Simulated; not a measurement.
# ZnO4C4H4, r2SCAN: a self-consistent calculation at fixed positions

Program: an electronic-structure code (development build), plane waves with its own PAW datasets. The cell is strained, with displaced atoms. It was generated, and needn't be a real material.

## Input

Lengths are in Å, energies in eV and positions fractional. Keys for the starting density, mixing and convergence are left out.

```yaml
crystal:
  lattice:
    - [3.981746, 3.062981, 0.025175]
    - [3.892427, -2.94977, -0.047022]
    - [2.077901, -0.041907, -6.124252]
  atoms:
    - { symbol: Zn, position: [0.997858, 0.996935, 0.99428] }
    - { symbol: O, position: [0.811898, 0.2045, 0.746078] }
    - { symbol: O, position: [0.793368, 0.194689, 0.253409] }
    - { symbol: C, position: [0.365273, 0.412212, 0.581333] }
    - { symbol: C, position: [0.568348, 0.613621, 0.417963] }
    - { symbol: H, position: [0.249291, 0.517926, 0.653804] }
    - { symbol: H, position: [0.45974, 0.765121, 0.337887] }
    - { symbol: H, position: [0.253203, 0.326385, 0.503775] }
    - { symbol: H, position: [0.706922, 0.703844, 0.502215] }
    - { symbol: C, position: [0.544145, 0.187322, 0.778321] }
    - { symbol: C, position: [0.801774, 0.459274, 0.25814] }
    - { symbol: O, position: [0.407277, 0.024437, 0.905719] }
    - { symbol: O, position: [0.99186, 0.592269, 0.078193] }
kpoints:
  mp_grid: { grid: [4, 4, 3], shift: [0.0, 0.5, 0.5] }
magnetization:
  spin_polarized: false
scf:
  occupations: { method: fermi_dirac, width: 0.0183 }
  lower_state_search: "off"
hamiltonian:
  pseudopotentials: { kind: paw }
  xc: r2scan
basis:
  ecutwfc: 500
```

## Result

- Free energy: -6665.3586 eV per cell, -512.7199 eV per atom (its zero depends on the PAW datasets)
- Energy extrapolated to zero smearing: -6665.3586 eV per cell
- Valence electrons: 56
- k-points at the start of the run: 24
- Spin: not polarised

Electrons near each atom are the smooth valence density's integral over a sphere (radii in Å: Zn 1.40, O 0.95, C 1.06, H 0.66). The spheres may overlap, only waves up to 11 Å⁻¹ are summed, and the values aren't ionic charges.

| Atom | Electrons |
|---|---|
| Zn 1 | 11.60 |
| O 2 | 5.88 |
| O 3 | 5.88 |
| C 4 | 4.74 |
| C 5 | 4.64 |
| H 6 | 1.34 |
| H 7 | 1.14 |
| H 8 | 0.91 |
| H 9 | 0.74 |
| C 10 | 5.38 |
| C 11 | 4.75 |
| O 12 | 6.08 |
| O 13 | 5.77 |

Long-wave Fourier components of the smooth valence density, as its integral over the cell times exp(-iG·r), in electrons:

| h k l | d, Å | Re | Im |
|---|---|---|---|
| 0 0 1 | 6.117 | 11.6 | 0.83 |
| 1 0 0 | 4.759 | 6.37 | 9.14 |
| 0 1 0 | 4.598 | 5.84 | -9.94 |
| 1 0 1 | 4.155 | 20.8 | -7.10 |
| 0 1 1 | 4.135 | 21.5 | 8.74 |
| 1 1 1 | 3.769 | -4.60 | 0.46 |
| 1 1 0 | 3.723 | 10.4 | 0.86 |
| 1 0 -1 | 3.454 | 8.30 | 4.89 |
| 0 1 -1 | 3.341 | 8.59 | -5.67 |
| 0 0 2 | 3.059 | 2.94 | 1.79 |
| 1 -1 0 | 3.005 | -2.45 | -0.62 |
| 1 1 2 | 2.862 | 3.80 | 1.57 |
| 0 1 2 | 2.850 | 4.44 | 20.0 |
| 1 0 2 | 2.827 | 4.93 | -19.1 |

This state isn't known to be the ground state.
